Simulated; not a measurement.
# Fe8Ti4, PBE: a self-consistent calculation at fixed positions

Program: an electronic-structure code (development build), plane waves with its own PAW datasets. The cell is strained, with displaced atoms. It was generated, and needn't be a real material.

## Input

Lengths are in Å, energies in eV and positions fractional. Keys for the starting density, mixing and convergence are left out.

```yaml
crystal:
  lattice:
    - [4.848884, 0.000823, 0.007218]
    - [-2.423729, 4.189119, -0.007496]
    - [0.011788, -0.00733, 7.895879]
  atoms:
    - { symbol: Fe, position: [0.014831, 0.990582, 0.00555] }
    - { symbol: Fe, position: [0.031733, 0.032618, 0.480573] }
    - { symbol: Ti, position: [0.348679, 0.684744, 0.051447] }
    - { symbol: Ti, position: [0.700872, 0.357114, 0.574613] }
    - { symbol: Ti, position: [0.311071, 0.66699, 0.431187] }
    - { symbol: Ti, position: [0.672137, 0.398088, 0.928414] }
    - { symbol: Fe, position: [0.848219, 0.641435, 0.227745] }
    - { symbol: Fe, position: [0.1875, 0.867681, 0.764911] }
    - { symbol: Fe, position: [0.345556, 0.21116, 0.258427] }
    - { symbol: Fe, position: [0.184236, 0.310768, 0.748354] }
    - { symbol: Fe, position: [0.838437, 0.152293, 0.244721] }
    - { symbol: Fe, position: [0.626299, 0.789562, 0.752277] }
kpoints:
  mp_grid: { grid: [4, 4, 3], shift: [0.5, 0.0, 0.5] }
magnetization:
  spin_polarized: false
scf:
  occupations: { method: fermi_dirac }
  lower_state_search: "off"
hamiltonian:
  pseudopotentials: { kind: paw }
  xc: pbe
basis:
  ecutwfc: 420
```

## Result

- Free energy: -45843.8665 eV per cell, -3820.3222 eV per atom (its zero depends on the PAW datasets)
- Energy extrapolated to zero smearing: -45843.5437 eV per cell
- Valence electrons: 176
- k-points at the start of the run: 24
- Spin: not polarised

Electrons near each atom are the smooth valence density's integral over a sphere (radii in Å: Fe 1.40, Ti 1.40). The spheres may overlap, only waves up to 11 Å⁻¹ are summed, and the values aren't ionic charges.

| Atom | Electrons |
|---|---|
| Fe 1 | 16.23 |
| Fe 2 | 16.09 |
| Ti 3 | 10.93 |
| Ti 4 | 10.82 |
| Ti 5 | 10.85 |
| Ti 6 | 11.06 |
| Fe 7 | 16.15 |
| Fe 8 | 16.24 |
| Fe 9 | 16.19 |
| Fe 10 | 16.25 |
| Fe 11 | 16.12 |
| Fe 12 | 16.11 |

Long-wave Fourier components of the smooth valence density, as its integral over the cell times exp(-iG·r), in electrons:

| h k l | d, Å | Re | Im |
|---|---|---|---|
| 0 0 1 | 7.896 | 3.94 | -0.61 |
| 1 0 0 | 4.197 | 19.0 | -6.86 |
| 1 -1 0 | 4.196 | 27.7 | -5.27 |
| 0 1 0 | 4.189 | 15.1 | -1.31 |
| 0 0 2 | 3.948 | -28.4 | 2.91 |
| 1 -1 1 | 3.711 | -3.60 | -2.08 |
| 1 0 1 | 3.709 | 11.3 | -4.81 |
| 1 0 -1 | 3.704 | -13.1 | 10.8 |
| 0 1 -1 | 3.704 | 11.8 | 8.29 |
| 1 -1 -1 | 3.700 | 9.54 | -6.48 |
| 0 1 1 | 3.698 | -13.0 | 8.28 |
| 1 -1 2 | 2.880 | -1.26 | 2.30 |
| 1 0 2 | 2.878 | 14.9 | -1.73 |
| 0 1 -2 | 2.876 | 3.31 | 1.29 |

This state isn't known to be the ground state.
